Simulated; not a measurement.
# S6P2Ag2, PBE +U: a self-consistent calculation at fixed positions

Program: an electronic-structure code (development build), plane waves with its own PAW datasets. The cell is strained, with displaced atoms. It was generated, and needn't be a real material.

## Input

Lengths are in Å, energies in eV and positions fractional. Keys for the starting density, mixing and convergence are left out.

```yaml
crystal:
  lattice:
    - [5.696464, 3.411096, -0.086011]
    - [5.75484, -3.504607, 0.141828]
    - [1.605925, -3.295559, -5.316951]
  atoms:
    - { symbol: S, position: [0.177159, 0.128939, 0.028157] }
    - { symbol: S, position: [0.826334, 0.853958, 0.971206] }
    - { symbol: P, position: [0.370005, 0.903716, 0.418751] }
    - { symbol: P, position: [0.647081, 0.082133, 0.586125] }
    - { symbol: S, position: [0.273607, 0.21404, 0.496819] }
    - { symbol: S, position: [0.712862, 0.787856, 0.491003] }
    - { symbol: S, position: [0.288241, 0.638786, 0.650446] }
    - { symbol: S, position: [0.706384, 0.348018, 0.359474] }
    - { symbol: Ag, position: [0.270717, 0.728959, 0.991551] }
    - { symbol: Ag, position: [0.736152, 0.274972, 0.988188] }
kpoints:
  mp_grid: { grid: [3, 4, 4], shift: [0.5, 0.5, 0.5] }
magnetization:
  spin_polarized: false
scf:
  occupations: { method: fermi_dirac, width: 0.019 }
  lower_state_search: "off"
hamiltonian:
  pseudopotentials: { kind: paw }
  xc: pbe
  hubbard:
    projectors: all-electron-ortho-atomic
    sites: [{ species: P, l: p, u_eff: 6.43 }]
basis:
  ecutwfc: 420
```

## Result

- Free energy: -22096.0473 eV per cell, -2209.6047 eV per atom (its zero depends on the PAW datasets)
- Energy extrapolated to zero smearing: -22096.0473 eV per cell
- Valence electrons: 84
- k-points at the start of the run: 24
- Spin: not polarised

Electrons near each atom are the smooth valence density's integral over a sphere (radii in Å: S 1.32, P 1.39, Ag 1.40). The spheres may overlap, only waves up to 11 Å⁻¹ are summed, and the values aren't ionic charges.

| Atom | Electrons |
|---|---|
| S 1 | 5.31 |
| S 2 | 5.32 |
| P 3 | 5.34 |
| P 4 | 5.32 |
| S 5 | 5.41 |
| S 6 | 5.57 |
| S 7 | 5.41 |
| S 8 | 5.50 |
| Ag 9 | 17.98 |
| Ag 10 | 17.95 |

Eigenvalues of the Hubbard occupation matrices (for one spin):

- P 3 3p: 0.47 0.48 0.50
- P 4 3p: 0.47 0.48 0.50

Long-wave Fourier components of the smooth valence density, as the integral over the cell of the density times exp(-iG·r), in electrons:

| h k l | d, Å | Re | Im |
|---|---|---|---|
| 1 0 0 | 5.567 | -8.09 | 0.13 |
| 1 1 0 | 5.504 | 27.9 | -1.10 |
| 0 0 1 | 5.430 | 21.4 | 2.06 |
| 0 1 1 | 5.428 | -7.30 | -0.13 |
| 0 1 0 | 5.020 | 3.38 | 0.35 |
| 1 0 -1 | 4.717 | 4.25 | -0.26 |
| 1 1 1 | 4.540 | 25.4 | 1.21 |
| 1 -1 -1 | 3.452 | -15.7 | 1.17 |
| 1 1 -1 | 3.423 | 33.0 | -2.89 |
| 1 0 1 | 3.382 | 6.22 | -0.18 |
| 1 2 1 | 3.353 | -11.5 | -0.55 |
| 2 1 0 | 3.317 | -8.83 | 0.22 |
| 0 1 2 | 3.227 | 5.04 | -0.28 |
| 1 -1 0 | 3.003 | -21.1 | 0.49 |

This state isn't known to be the ground state.
